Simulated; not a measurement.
# Ce4Pd4Pb2, a composed functional: a self-consistent calculation at fixed positions

Program: an electronic-structure code (development build), plane waves with its own PAW datasets. The cell is strained, with displaced atoms. It was generated, and needn't be a real material.

## Input

Lengths are in Å, energies in eV and positions fractional. Keys for the starting density, mixing and convergence are left out.

```yaml
crystal:
  lattice:
    - [7.780962, -0.032857, 0.04258]
    - [-0.032857, 7.826099, -0.002164]
    - [0.020812, -0.001058, 3.785649]
  atoms:
    - { symbol: Ce, position: [0.168347, 0.678493, 0.495299] }
    - { symbol: Ce, position: [0.330839, 0.166768, 0.4972] }
    - { symbol: Ce, position: [0.846473, 0.326419, 0.488944] }
    - { symbol: Ce, position: [0.67833, 0.823494, 0.502283] }
    - { symbol: Pd, position: [0.364999, 0.876379, 0.004987] }
    - { symbol: Pd, position: [0.116922, 0.381976, 0.984832] }
    - { symbol: Pd, position: [0.629153, 0.129349, 0.974533] }
    - { symbol: Pd, position: [0.866191, 0.61569, 0.994047] }
    - { symbol: Pb, position: [0.9907, 0.989188, 0.994525] }
    - { symbol: Pb, position: [0.51352, 0.503107, 0.977724] }
kpoints:
  mp_grid: { grid: [3, 3, 5], shift: [0.0, 0.5, 0.5] }
magnetization:
  spin_polarized: false
scf:
  occupations: { method: fermi_dirac }
  lower_state_search: "off"
hamiltonian:
  pseudopotentials: { kind: paw }
  xc:
    exchange: { pbe: { weight: 1.0, kappa: 0.923, mu: 0.2624 } }
    correlation: { pbe: { weight: 1.0, beta: 0.0772 } }
basis:
  ecutwfc: 420
```

## Result

- Free energy: -78446.0353 eV per cell, -7844.6035 eV per atom (its zero depends on the PAW datasets)
- Energy extrapolated to zero smearing: -78445.6405 eV per cell
- Valence electrons: 148
- k-points at the start of the run: 23
- Spin: not polarised

Electrons near each atom are the smooth valence density's integral over a sphere (radii in Å: Ce 1.40, Pd 1.40, Pb 1.40). The spheres may overlap, only waves up to 11 Å⁻¹ are summed, and the values aren't ionic charges.

| Atom | Electrons |
|---|---|
| Ce 1 | 9.41 |
| Ce 2 | 9.37 |
| Ce 3 | 9.44 |
| Ce 4 | 9.40 |
| Pd 5 | 17.40 |
| Pd 6 | 17.43 |
| Pd 7 | 17.37 |
| Pd 8 | 17.47 |
| Pb 9 | 12.15 |
| Pb 10 | 12.11 |

Long-wave Fourier components of the smooth valence density, as its integral over the cell times exp(-iG·r), in electrons:

| h k l | d, Å | Re | Im |
|---|---|---|---|
| 0 1 0 | 7.826 | -0.94 | 0.93 |
| 1 0 0 | 7.780 | 2.44 | 2.42 |
| 1 -1 0 | 5.541 | -17.8 | -2.11 |
| 1 1 0 | 5.495 | -15.5 | -2.25 |
| 0 2 0 | 3.913 | 6.00 | 0.79 |
| 2 0 0 | 3.890 | 2.90 | 0.36 |
| 0 0 1 | 3.785 | 47.3 | 4.52 |
| 1 -2 0 | 3.508 | -19.8 | -3.06 |
| 2 -1 0 | 3.495 | 16.0 | 5.93 |
| 1 2 0 | 3.484 | 22.6 | 4.47 |
| 2 1 0 | 3.472 | -20.7 | -0.53 |
| 1 0 1 | 3.419 | -1.28 | 0.79 |
| 0 1 -1 | 3.408 | -3.23 | 0.96 |
| 0 1 1 | 3.407 | 0.54 | -0.64 |

This state isn't known to be the ground state.
